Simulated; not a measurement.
# Ga4B4, PBE: a self-consistent calculation at fixed positions

Program: an electronic-structure code (development build), plane waves with its own PAW datasets. The cell is a known structure type with other elements put in, at an estimated volume. It was generated, and needn't be a real material.

## Input

Lengths are in Å, energies in eV and positions fractional. Keys for the starting density, mixing and convergence are left out.

```yaml
crystal:
  lattice:
    - [4.636455, 0.0, 0.0]
    - [0.050173, 4.636183, 0.0]
    - [0.050173, 0.049628, 4.635918]
  atoms:
    - { symbol: Ga, position: [0.0, 0.0, 0.0] }
    - { symbol: Ga, position: [0.5, 0.5, 0.0] }
    - { symbol: Ga, position: [0.0, 0.5, 0.5] }
    - { symbol: Ga, position: [0.5, 0.0, 0.5] }
    - { symbol: B, position: [0.5, 0.5, 0.5] }
    - { symbol: B, position: [0.0, 0.0, 0.5] }
    - { symbol: B, position: [0.5, 0.0, 0.0] }
    - { symbol: B, position: [0.0, 0.5, 0.0] }
kpoints:
  mp_grid: { grid: [4, 4, 4], shift: [0.0, 0.0, 0.0] }
magnetization:
  spin_polarized: false
scf:
  occupations: { method: fermi_dirac }
  lower_state_search: "off"
hamiltonian:
  pseudopotentials: { kind: paw }
  xc: pbe
basis:
  ecutwfc: 420
```

## Result

- Free energy: -15748.5120 eV per cell, -1968.5640 eV per atom (its zero depends on the PAW datasets)
- Energy extrapolated to zero smearing: -15748.4497 eV per cell
- Valence electrons: 64
- k-points at the start of the run: 13
- Spin: not polarised

Electrons near each atom are the smooth valence density's integral over a sphere (radii in Å: Ga 1.40, B 1.15). The spheres may overlap, only waves up to 11 Å⁻¹ are summed, and the values aren't ionic charges.

| Atom | Electrons |
|---|---|
| Ga 1 | 12.16 |
| Ga 2 | 12.16 |
| Ga 3 | 12.16 |
| Ga 4 | 12.16 |
| B 5 | 2.66 |
| B 6 | 2.66 |
| B 7 | 2.66 |
| B 8 | 2.66 |

Long-wave Fourier components of the smooth valence density, as its integral over the cell times exp(-iG·r), in electrons:

| h k l | d, Å | Re | Im |
|---|---|---|---|
| 1 1 1 | 2.706 | 29.7 | 0.00 |
| 1 1 -1 | 2.667 | 29.6 | 0.00 |
| 1 -1 1 | 2.667 | 29.6 | 0.00 |
| 1 -1 -1 | 2.667 | 29.6 | 0.00 |
| 0 2 0 | 2.318 | 33.7 | 0.00 |
| 2 0 0 | 2.318 | 33.7 | 0.00 |
| 0 0 2 | 2.318 | 33.7 | 0.00 |
| 2 2 0 | 1.648 | 24.0 | 0.00 |
| 0 2 2 | 1.648 | 24.0 | 0.00 |
| 2 0 2 | 1.648 | 24.0 | 0.00 |
| 0 2 -2 | 1.630 | 23.8 | 0.00 |
| 2 -2 0 | 1.630 | 23.8 | 0.00 |
| 2 0 -2 | 1.630 | 23.8 | 0.00 |

This state isn't known to be the ground state.
